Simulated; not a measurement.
# Be2Li2P2, PBE: a self-consistent calculation at fixed positions

Program: an electronic-structure code (development build), plane waves with its own PAW datasets. The cell is strained, with displaced atoms. It was generated, and needn't be a real material.

## Input

Lengths are in Å, energies in eV and positions fractional. Keys for the starting density, mixing and convergence are left out.

```yaml
crystal:
  lattice:
    - [3.444216, -0.010305, 0.051469]
    - [-0.010305, 3.758643, 0.002458]
    - [0.085834, 0.0041, 6.230075]
  atoms:
    - { symbol: Be, position: [0.00016, 0.970986, 0.025869] }
    - { symbol: Be, position: [0.520334, 0.53289, 0.00993] }
    - { symbol: Li, position: [0.492123, 0.031524, 0.663805] }
    - { symbol: Li, position: [0.037419, 0.489229, 0.307678] }
    - { symbol: P, position: [0.4908, 0.097406, 0.246348] }
    - { symbol: P, position: [0.984943, 0.528699, 0.792854] }
kpoints:
  mp_grid: { grid: [5, 5, 3], shift: [0.0, 0.0, 0.0] }
magnetization:
  spin_polarized: false
scf:
  occupations: { method: fermi_dirac, width: 0.1333 }
  lower_state_search: "off"
hamiltonian:
  pseudopotentials: { kind: paw }
  xc: pbe
basis:
  ecutwfc: 420
```

## Result

- Free energy: -2108.8833 eV per cell, -351.4805 eV per atom (its zero depends on the PAW datasets)
- Energy extrapolated to zero smearing: -2108.8782 eV per cell
- Valence electrons: 20
- k-points at the start of the run: 38
- Spin: not polarised

Electrons near each atom are the smooth valence density's integral over a sphere (radii in Å: Be 1.31, Li 1.40, P 1.39). The spheres may overlap, only waves up to 11 Å⁻¹ are summed, and the values aren't ionic charges.

| Atom | Electrons |
|---|---|
| Be 1 | 2.09 |
| Be 2 | 2.24 |
| Li 3 | 2.72 |
| Li 4 | 3.07 |
| P 5 | 4.73 |
| P 6 | 4.70 |

Long-wave Fourier components of the smooth valence density, as the integral over the cell of the density times exp(-iG·r), in electrons:

| h k l | d, Å | Re | Im |
|---|---|---|---|
| 0 0 1 | 6.228 | 1.93 | -0.70 |
| 0 1 0 | 3.759 | -0.50 | -1.30 |
| 1 0 0 | 3.443 | -0.06 | -0.39 |
| 0 1 1 | 3.220 | -2.31 | 0.12 |
| 0 1 -1 | 3.216 | 0.56 | 1.00 |
| 0 0 2 | 3.114 | -4.85 | 0.25 |
| 1 0 1 | 3.051 | 0.15 | 0.72 |
| 1 0 -1 | 2.977 | 1.37 | 0.12 |
| 1 -1 0 | 2.546 | -4.58 | -1.04 |
| 1 1 0 | 2.532 | -4.81 | 1.20 |
| 0 1 2 | 2.400 | 0.11 | -2.35 |
| 0 1 -2 | 2.396 | 0.80 | 3.88 |
| 1 -1 1 | 2.374 | 2.07 | -0.20 |
| 1 1 1 | 2.364 | 2.02 | -0.24 |

This state isn't known to be the ground state.
